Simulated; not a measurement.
# LaO3Mn, r2SCAN: a self-consistent calculation at fixed positions

Program: an electronic-structure code (development build), plane waves with its own PAW datasets. The cell is strained, with displaced atoms. It was generated, and needn't be a real material.

## Input

Lengths are in Å, energies in eV and positions fractional. Keys for the starting density, mixing and convergence are left out.

```yaml
crystal:
  lattice:
    - [3.765875, -0.051252, 0.014232]
    - [-0.051252, 3.957752, -0.032108]
    - [0.014232, -0.032108, 3.998492]
  atoms:
    - { symbol: La, position: [0.003988, 0.005991, 0.992367] }
    - { symbol: O, position: [0.498529, 0.500261, 0.991855] }
    - { symbol: O, position: [0.000534, 0.508125, 0.505489] }
    - { symbol: O, position: [0.505756, 0.993949, 0.500823] }
    - { symbol: Mn, position: [0.491068, 0.505895, 0.514858] }
kpoints:
  mp_grid: { grid: [5, 5, 5], shift: [0.5, 0.5, 0.5] }
magnetization:
  spin_polarized: false
scf:
  occupations: { method: fermi_dirac, width: 0.0471 }
  lower_state_search: "off"
hamiltonian:
  pseudopotentials: { kind: paw }
  xc: r2scan
basis:
  ecutwfc: 500
```

## Result

- Free energy: -11879.3867 eV per cell, -2375.8773 eV per atom (its zero depends on the PAW datasets)
- Energy extrapolated to zero smearing: -11879.3623 eV per cell
- Valence electrons: 44
- k-points at the start of the run: 63
- Spin: not polarised

Electrons near each atom are the smooth valence density's integral over a sphere (radii in Å: La 1.40, O 0.95, Mn 1.40). The spheres may overlap, only waves up to 11 Å⁻¹ are summed, and the values aren't ionic charges.

| Atom | Electrons |
|---|---|
| La 1 | 8.05 |
| O 2 | 5.73 |
| O 3 | 5.76 |
| O 4 | 5.72 |
| Mn 5 | 15.63 |

Long-wave Fourier components of the smooth valence density, as the integral over the cell of the density times exp(-iG·r), in electrons:

| h k l | d, Å | Re | Im |
|---|---|---|---|
| 0 0 1 | 3.998 | -11.1 | 1.87 |
| 0 1 0 | 3.956 | -11.2 | 0.69 |
| 1 0 0 | 3.765 | -11.2 | -0.67 |
| 0 1 -1 | 2.835 | 9.13 | 0.23 |
| 0 1 1 | 2.790 | 8.90 | -1.98 |
| 1 -1 0 | 2.764 | 8.92 | 1.12 |
| 1 0 1 | 2.751 | 8.89 | -0.56 |
| 1 0 -1 | 2.731 | 8.69 | 1.12 |
| 1 1 0 | 2.692 | 8.67 | 0.24 |
| 1 -1 1 | 2.291 | 4.51 | 0.12 |
| 1 -1 -1 | 2.256 | 4.49 | -1.75 |
| 1 1 -1 | 2.239 | 4.31 | -1.38 |
| 1 1 1 | 2.227 | 4.22 | 0.48 |
| 0 0 2 | 1.999 | 17.8 | -1.19 |

This state isn't known to be the ground state. Spin polarisation was switched off, and a magnetic state may lie much lower.
